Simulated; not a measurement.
# LaCuGa3, PBE0: a self-consistent calculation at fixed positions

Program: an electronic-structure code (development build), plane waves with its own PAW datasets. The cell is strained, with displaced atoms. It was generated, and needn't be a real material.

## Input

Lengths are in Å, energies in eV and positions fractional. Keys for the starting density, mixing and convergence are left out.

```yaml
crystal:
  lattice:
    - [0.001432, 4.287779, -0.012047]
    - [4.277484, 0.001432, 0.002017]
    - [2.136998, 2.159298, -5.243096]
  atoms:
    - { symbol: La, position: [0.115481, 0.11015, 0.707496], spin: 0.0 }
    - { symbol: Cu, position: [0.598316, 0.566005, 0.891955], spin: 1.0 }
    - { symbol: Ga, position: [0.905796, 0.348655, 0.275577], spin: 0.0 }
    - { symbol: Ga, position: [0.386194, 0.960887, 0.216094], spin: 0.0 }
    - { symbol: Ga, position: [0.724918, 0.678364, 0.492871], spin: 0.0 }
kpoints:
  mp_grid: { grid: [3, 3, 2], shift: [0, 0, 0] }
magnetization:
  spin_polarized: true
scf:
  occupations: { method: fermi_dirac, width: 0.0579 }
hamiltonian:
  pseudopotentials: { kind: paw }
  xc: pbe0
basis:
  ecutwfc: 420
```

## Result

The hybrid ran on the mesh above. Its free energy and density were then corrected to a 5×5×4 mesh, by adding the change that a PBE run showed between the two meshes.

- Free energy: -24229.4700 eV per cell, -4845.8940 eV per atom (its zero depends on the PAW datasets)
- Valence electrons: 69
- k-points at the start of the run: 10
- Spin: collinear, with every site's spin moment under 0.01 μB

Electrons near each atom are the smooth valence density's integral over a sphere (radii in Å: La 1.40, Cu 1.40, Ga 1.40). The spheres may overlap, only waves up to 11 Å⁻¹ are summed, and the values aren't ionic charges.

| Atom | Electrons |
|---|---|
| La 1 | 8.22 |
| Cu 2 | 18.72 |
| Ga 3 | 12.20 |
| Ga 4 | 12.06 |
| Ga 5 | 12.56 |

Long-wave Fourier components of the smooth valence density, as its integral over the cell times exp(-iG·r), in electrons:

| h k l | d, Å | Re | Im |
|---|---|---|---|
| 0 0 1 | 5.238 | 0.73 | -4.53 |
| 1 0 1 | 3.976 | -15.5 | -9.10 |
| 0 1 0 | 3.961 | -10.8 | 6.22 |
| 1 0 0 | 3.960 | -9.70 | 14.8 |
| 0 1 1 | 3.959 | -11.1 | -10.0 |
| 1 1 1 | 3.029 | 7.19 | 7.40 |
| 1 -1 0 | 3.027 | 10.4 | -6.66 |
| 1 0 2 | 2.715 | -20.2 | 5.04 |
| 0 1 -1 | 2.706 | 1.81 | 7.37 |
| 0 1 2 | 2.704 | -15.4 | -3.73 |
| 1 0 -1 | 2.700 | -7.17 | 1.86 |
| 1 -1 1 | 2.626 | 2.14 | 25.1 |
| 1 1 2 | 2.626 | 9.04 | 17.4 |
| 0 0 2 | 2.619 | -6.89 | 11.8 |

This state isn't known to be the ground state.
